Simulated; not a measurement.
# Ge2O8Cd2Li4, PBE: a self-consistent calculation at fixed positions

Program: an electronic-structure code (development build), plane waves with its own PAW datasets. The cell is disordered. It was generated, and needn't be a real material.

## Input

Lengths are in Å, energies in eV and positions fractional. Keys for the starting density, mixing and convergence are left out.

```yaml
crystal:
  lattice:
    - [5.279361, -0.88181, 0.434051]
    - [0.130352, 6.488305, 0.413971]
    - [-0.742461, 0.070904, 5.397261]
  atoms:
    - { symbol: Ge, position: [0.982857, 0.951018, 0.534033] }
    - { symbol: Ge, position: [0.424475, 0.132991, 0.531299] }
    - { symbol: O, position: [0.758225, 0.419767, 0.968586] }
    - { symbol: O, position: [0.864, 0.044757, 0.868373] }
    - { symbol: O, position: [0.580059, 0.284467, 0.204413] }
    - { symbol: O, position: [0.428582, 0.718834, 0.918837] }
    - { symbol: O, position: [0.437817, 0.849233, 0.384687] }
    - { symbol: O, position: [0.796201, 0.354872, 0.483117] }
    - { symbol: Cd, position: [0.052189, 0.583658, 0.723234] }
    - { symbol: Cd, position: [0.708937, 0.651038, 0.241999] }
    - { symbol: Li, position: [0.258627, 0.983423, 0.017747] }
    - { symbol: Li, position: [0.513211, 0.49797, 0.665655] }
    - { symbol: Li, position: [0.195145, 0.597347, 0.228175] }
    - { symbol: Li, position: [0.980723, 0.224465, 0.190814] }
    - { symbol: O, position: [0.598322, 0.17926, 0.886117] }
    - { symbol: O, position: [0.66034, 0.98567, 0.120011] }
kpoints:
  mp_grid: { grid: [4, 3, 4], shift: [0.0, 0.0, 0.5] }
magnetization:
  spin_polarized: false
scf:
  occupations: { method: cold, width: 0.0555 }
  lower_state_search: "off"
hamiltonian:
  pseudopotentials: { kind: paw }
  xc: pbe
basis:
  ecutwfc: 420
```

## Result

- Free energy: -30437.3040 eV per cell, -1902.3315 eV per atom (its zero depends on the PAW datasets)
- Energy extrapolated to zero smearing: -30437.3040 eV per cell
- Valence electrons: 128
- k-points at the start of the run: 24
- Spin: not polarised

Electrons near each atom are the smooth valence density's integral over a sphere (radii in Å: Ge 1.40, O 0.95, Cd 1.40, Li 1.40). The spheres may overlap, only waves up to 11 Å⁻¹ are summed, and the values aren't ionic charges.

| Atom | Electrons |
|---|---|
| Ge 1 | 12.86 |
| Ge 2 | 12.98 |
| O 3 | 5.55 |
| O 4 | 5.47 |
| O 5 | 5.46 |
| O 6 | 5.50 |
| O 7 | 5.52 |
| O 8 | 5.49 |
| Cd 9 | 18.85 |
| Cd 10 | 18.86 |
| Li 11 | 2.88 |
| Li 12 | 3.02 |
| Li 13 | 2.82 |
| Li 14 | 3.04 |
| O 15 | 5.47 |
| O 16 | 5.41 |

Long-wave Fourier components of the smooth valence density, as the integral over the cell of the density times exp(-iG·r), in electrons:

| h k l | d, Å | Re | Im |
|---|---|---|---|
| 0 1 0 | 6.426 | -1.35 | 8.93 |
| 0 0 1 | 5.428 | -9.47 | 0.20 |
| 1 0 0 | 5.312 | -2.79 | 23.4 |
| 1 -1 0 | 4.397 | -11.9 | -17.7 |
| 0 1 1 | 4.289 | -3.83 | -0.46 |
| 0 1 -1 | 4.017 | -13.8 | 3.08 |
| 1 0 -1 | 3.888 | -26.2 | -9.90 |
| 1 1 0 | 3.846 | -4.42 | 3.04 |
| 1 0 1 | 3.711 | 10.4 | 31.2 |
| 1 -1 -1 | 3.566 | -5.25 | 33.8 |
| 1 -1 1 | 3.285 | -5.50 | -4.94 |
| 0 2 0 | 3.213 | 8.84 | -23.8 |
| 1 1 1 | 3.147 | -16.8 | 1.54 |
| 1 1 -1 | 3.129 | 27.2 | -8.55 |

This state isn't known to be the ground state.
